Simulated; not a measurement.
# Ni2YP2, PBE: a self-consistent calculation at fixed positions

Program: an electronic-structure code (development build), plane waves with its own PAW datasets. The cell is a known structure type with other elements put in, at an estimated volume. It was generated, and needn't be a real material.

## Input

Lengths are in Å, energies in eV and positions fractional. Keys for the starting density, mixing and convergence are left out.

```yaml
crystal:
  lattice:
    - [0.0, 3.863281, 0.0]
    - [3.863281, 0.0, 0.0]
    - [1.93164, 1.93164, -4.634655]
  atoms:
    - { symbol: Ni, position: [0.75, 0.25, 0.5] }
    - { symbol: Ni, position: [0.25, 0.75, 0.5] }
    - { symbol: "Y", position: [0.0, 0.0, 0.0] }
    - { symbol: P, position: [0.375, 0.375, 0.25] }
    - { symbol: P, position: [0.625, 0.625, 0.75] }
kpoints:
  mp_grid: { grid: [5, 5, 4], shift: [0.5, 0.5, 0.0] }
magnetization:
  spin_polarized: false
scf:
  occupations: { method: fermi_dirac }
  lower_state_search: "off"
hamiltonian:
  pseudopotentials: { kind: paw }
  xc: pbe
basis:
  ecutwfc: 420
```

## Result

- Free energy: -17044.6278 eV per cell, -3408.9256 eV per atom (its zero depends on the PAW datasets)
- Energy extrapolated to zero smearing: -17044.6026 eV per cell
- Valence electrons: 57
- k-points at the start of the run: 33
- Spin: not polarised

Electrons near each atom are the smooth valence density's integral over a sphere (radii in Å: Ni 1.38, Y 1.40, P 1.39). The spheres may overlap, only waves up to 11 Å⁻¹ are summed, and the values aren't ionic charges.

| Atom | Electrons |
|---|---|
| Ni 1 | 18.28 |
| Ni 2 | 18.28 |
| Y 3 | 9.03 |
| P 4 | 5.11 |
| P 5 | 5.11 |

Long-wave Fourier components of the smooth valence density, as its integral over the cell times exp(-iG·r), in electrons:

| h k l | d, Å | Re | Im |
|---|---|---|---|
| 0 0 1 | 4.635 | -24.0 | 0.00 |
| 0 1 0 | 3.566 | 2.89 | 0.00 |
| 1 0 0 | 3.566 | 2.89 | 0.00 |
| 1 0 1 | 3.566 | 2.88 | 0.00 |
| 0 1 1 | 3.566 | 2.88 | 0.00 |
| 1 1 1 | 2.732 | -18.6 | 0.00 |
| 1 -1 0 | 2.732 | -18.6 | 0.00 |
| 0 1 -1 | 2.413 | 5.26 | 0.00 |
| 1 0 2 | 2.413 | 5.26 | 0.00 |
| 1 0 -1 | 2.413 | 5.26 | 0.00 |
| 0 1 2 | 2.413 | 5.26 | 0.00 |
| 1 1 0 | 2.353 | 27.5 | 0.00 |
| 1 1 2 | 2.353 | 27.5 | 0.00 |
| 1 -1 1 | 2.353 | 27.5 | 0.00 |

This state isn't known to be the ground state.
